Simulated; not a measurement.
# F2O2Cl2Pb4, PBE: a self-consistent calculation at fixed positions

Program: an electronic-structure code (development build), plane waves with its own PAW datasets. The cell matches entry 1529571 of the Crystallography Open Database, at 1.021 times its volume per atom.

## Input

Lengths are in Å, energies in eV and positions fractional. Keys for the starting density, mixing and convergence are left out.

```yaml
crystal:
  lattice:
    - [-5.792463, 0.0, 0.0]
    - [0.0, -5.767086, 0.0]
    - [0.0, 2.883543, 6.314501]
  atoms:
    - { symbol: F, position: [0.5, 0.25, 0.5] }
    - { symbol: F, position: [0.5, 0.75, 0.5] }
    - { symbol: O, position: [0.0, 0.25, 0.5] }
    - { symbol: O, position: [0.0, 0.75, 0.5] }
    - { symbol: Cl, position: [0.7773, 0.25, 0.0] }
    - { symbol: Cl, position: [0.2227, 0.75, 0.0] }
    - { symbol: Pb, position: [0.77954, 0.89651, 0.29302] }
    - { symbol: Pb, position: [0.22046, 0.39651, 0.29302] }
    - { symbol: Pb, position: [0.77954, 0.60349, 0.70698] }
    - { symbol: Pb, position: [0.22046, 0.10349, 0.70698] }
kpoints:
  mp_grid: { grid: [3, 4, 3], shift: [0.5, 0.0, 0.0] }
magnetization:
  spin_polarized: false
scf:
  occupations: { method: cold, width: 0.0289 }
  lower_state_search: "off"
hamiltonian:
  pseudopotentials: { kind: paw }
  xc: pbe
basis:
  ecutwfc: 420
```

## Result

- Free energy: -52541.4145 eV per cell, -5254.1414 eV per atom (its zero depends on the PAW datasets)
- Energy extrapolated to zero smearing: -52541.4145 eV per cell
- Valence electrons: 96
- k-points at the start of the run: 14
- Spin: not polarised

Electrons near each atom are the smooth valence density's integral over a sphere (radii in Å: F 0.96, O 0.95, Cl 1.28, Pb 1.40). The spheres may overlap, only waves up to 11 Å⁻¹ are summed, and the values aren't ionic charges.

| Atom | Electrons |
|---|---|
| F 1 | 6.68 |
| F 2 | 6.68 |
| O 3 | 5.63 |
| O 4 | 5.63 |
| Cl 5 | 6.17 |
| Cl 6 | 6.17 |
| Pb 7 | 11.85 |
| Pb 8 | 11.85 |
| Pb 9 | 11.85 |
| Pb 10 | 11.85 |

Long-wave Fourier components of the smooth valence density, as its integral over the cell times exp(-iG·r), in electrons:

| h k l | d, Å | Re | Im |
|---|---|---|---|
| 0 0 1 | 6.314 | -25.0 | 0.00 |
| 1 0 0 | 5.793 | 8.43 | 0.00 |
| 1 0 1 | 4.269 | 1.69 | 0.00 |
| 1 0 -1 | 4.269 | 1.69 | 0.00 |
| 1 1 0 | 3.888 | -12.8 | 0.00 |
| 1 1 -1 | 3.888 | -12.8 | 0.00 |
| 1 -1 0 | 3.888 | 12.8 | 0.00 |
| 1 -1 1 | 3.888 | 12.8 | 0.00 |
| 0 0 2 | 3.157 | 1.23 | 0.00 |
| 1 1 1 | 2.932 | 33.3 | 0.00 |
| 1 1 -2 | 2.932 | 33.3 | 0.00 |
| 1 -1 2 | 2.932 | -33.3 | 0.00 |
| 1 -1 -1 | 2.932 | -33.3 | 0.00 |
| 2 0 0 | 2.896 | -13.6 | 0.00 |

This state isn't known to be the ground state.
